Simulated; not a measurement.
# K2AgAuCl6, PBE: a self-consistent calculation at fixed positions

Program: an electronic-structure code (development build), plane waves with its own PAW datasets. The cell is a known structure type with other elements put in, at an estimated volume. It was generated, and needn't be a real material.

## Input

Lengths are in Å, energies in eV and positions fractional. Keys for the starting density, mixing and convergence are left out.

```yaml
crystal:
  lattice:
    - [0.0, 5.092696, 5.092696]
    - [5.092696, 0.0, 5.092696]
    - [5.092696, 5.092696, 0.0]
  atoms:
    - { symbol: K, position: [0.25, 0.25, 0.25] }
    - { symbol: K, position: [0.75, 0.75, 0.75] }
    - { symbol: Ag, position: [0.5, 0.5, 0.5] }
    - { symbol: Au, position: [0.0, 0.0, 0.0] }
    - { symbol: Cl, position: [0.76, 0.24, 0.24] }
    - { symbol: Cl, position: [0.24, 0.76, 0.24] }
    - { symbol: Cl, position: [0.24, 0.76, 0.76] }
    - { symbol: Cl, position: [0.76, 0.24, 0.76] }
    - { symbol: Cl, position: [0.24, 0.24, 0.76] }
    - { symbol: Cl, position: [0.76, 0.76, 0.24] }
kpoints:
  mp_grid: { grid: [3, 3, 3], shift: [0.0, 0.0, 0.0] }
magnetization:
  spin_polarized: false
scf:
  occupations: { method: fermi_dirac, width: 0.0302 }
  lower_state_search: "off"
hamiltonian:
  pseudopotentials: { kind: paw }
  xc: pbe
basis:
  ecutwfc: 420
```

## Result

- Free energy: -30302.0988 eV per cell, -3030.2099 eV per atom (its zero depends on the PAW datasets)
- Energy extrapolated to zero smearing: -30302.0800 eV per cell
- Valence electrons: 98
- k-points at the start of the run: 4
- Spin: not polarised

Electrons near each atom are the smooth valence density's integral over a sphere (radii in Å: K 1.40, Ag 1.40, Au 1.40, Cl 1.28). The spheres may overlap, only waves up to 11 Å⁻¹ are summed, and the values aren't ionic charges.

| Atom | Electrons |
|---|---|
| K 1 | 7.78 |
| K 2 | 7.78 |
| Ag 3 | 17.89 |
| Au 4 | 17.88 |
| Cl 5 | 6.22 |
| Cl 6 | 6.22 |
| Cl 7 | 6.22 |
| Cl 8 | 6.22 |
| Cl 9 | 6.22 |
| Cl 10 | 6.22 |

Long-wave Fourier components of the smooth valence density, as its integral over the cell times exp(-iG·r), in electrons:

| h k l | d, Å | Re | Im |
|---|---|---|---|
| 0 0 1 | 5.880 | 1.84 | 0.00 |
| 0 1 0 | 5.880 | 1.84 | 0.00 |
| 1 0 0 | 5.880 | 1.84 | 0.00 |
| 1 1 1 | 5.880 | 1.84 | 0.00 |
| 0 1 1 | 5.093 | 29.1 | 0.00 |
| 1 0 1 | 5.093 | 29.1 | 0.00 |
| 1 1 0 | 5.093 | 29.1 | 0.00 |
| 1 1 2 | 3.601 | 30.3 | 0.00 |
| 1 -1 0 | 3.601 | 30.3 | 0.00 |
| 0 1 -1 | 3.601 | 30.3 | 0.00 |
| 1 0 -1 | 3.601 | 30.3 | 0.00 |
| 1 2 1 | 3.601 | 30.3 | 0.00 |
| 2 1 1 | 3.601 | 30.3 | 0.00 |
| 0 2 1 | 3.071 | -1.42 | 0.00 |

This state isn't known to be the ground state.
